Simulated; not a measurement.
# O2V2, a composed functional: a self-consistent calculation at fixed positions

Program: an electronic-structure code (development build), plane waves with its own PAW datasets. The cell is a known structure type with other elements put in, at an estimated volume. It was generated, and needn't be a real material.

## Input

Lengths are in Å, energies in eV and positions fractional. Keys for the starting density, mixing and convergence are left out.

```yaml
crystal:
  lattice:
    - [2.937703, 0.0, 0.0]
    - [0.0, 2.937703, 0.0]
    - [0.0, 0.0, 5.165299]
  atoms:
    - { symbol: O, position: [0.0, 0.0, 0.25] }
    - { symbol: O, position: [0.0, 0.0, 0.75] }
    - { symbol: V, position: [0.5, 0.0, 0.0], spin: 2.0 }
    - { symbol: V, position: [0.0, 0.5, 0.5], spin: 2.0 }
kpoints:
  mp_grid: { grid: [6, 6, 4], shift: [0.5, 0.5, 0.0] }
magnetization:
  spin_polarized: true
scf:
  occupations: { method: cold, width: 0.1778 }
hamiltonian:
  pseudopotentials: { kind: paw }
  xc: { exchange: { b88: 0.13, rpbe: 0.87 }, correlation: pbe }
basis:
  ecutwfc: 420
```

## Result

- Free energy: -6973.6545 eV per cell, -1743.4136 eV per atom (its zero depends on the PAW datasets)
- Energy extrapolated to zero smearing: -6973.6521 eV per cell
- Valence electrons: 38
- k-points at the start of the run: 18
- Spin: collinear
- Total spin moment of the cell: about 2.6 μB

Electrons near each atom are the smooth valence density's integral over a sphere (radii in Å: O 0.95, V 1.40). The spheres may overlap, only waves up to 11 Å⁻¹ are summed, and the values aren't ionic charges. The spin moments are the program's own, from other spheres that don't overlap.

| Atom | Electrons | Spin moment, μB |
|---|---|---|
| O 1 | 5.84 | 0.00 |
| O 2 | 5.84 | 0.00 |
| V 3 | 12.81 | 0.96 |
| V 4 | 12.81 | 0.96 |

Long-wave Fourier components of the smooth valence density, as its integral over the cell times exp(-iG·r), in electrons:

| h k l | d, Å | Re | Im |
|---|---|---|---|
| 0 1 0 | 2.938 | 8.61 | 0.00 |
| 1 0 0 | 2.938 | 8.61 | 0.00 |
| 0 0 2 | 2.583 | 6.93 | 0.00 |
| 0 1 1 | 2.554 | 14.7 | 0.00 |
| 0 1 -1 | 2.554 | 14.7 | 0.00 |
| 1 0 1 | 2.554 | -14.7 | 0.00 |
| 1 0 -1 | 2.554 | -14.7 | 0.00 |
| 1 1 0 | 2.077 | -5.46 | 0.00 |
| 1 -1 0 | 2.077 | -5.46 | 0.00 |
| 0 1 2 | 1.940 | -5.93 | 0.00 |
| 0 1 -2 | 1.940 | -5.93 | 0.00 |
| 1 0 2 | 1.940 | -5.93 | 0.00 |
| 1 0 -2 | 1.940 | -5.93 | 0.00 |
| 1 1 2 | 1.619 | -12.9 | 0.00 |

This state isn't known to be the ground state.
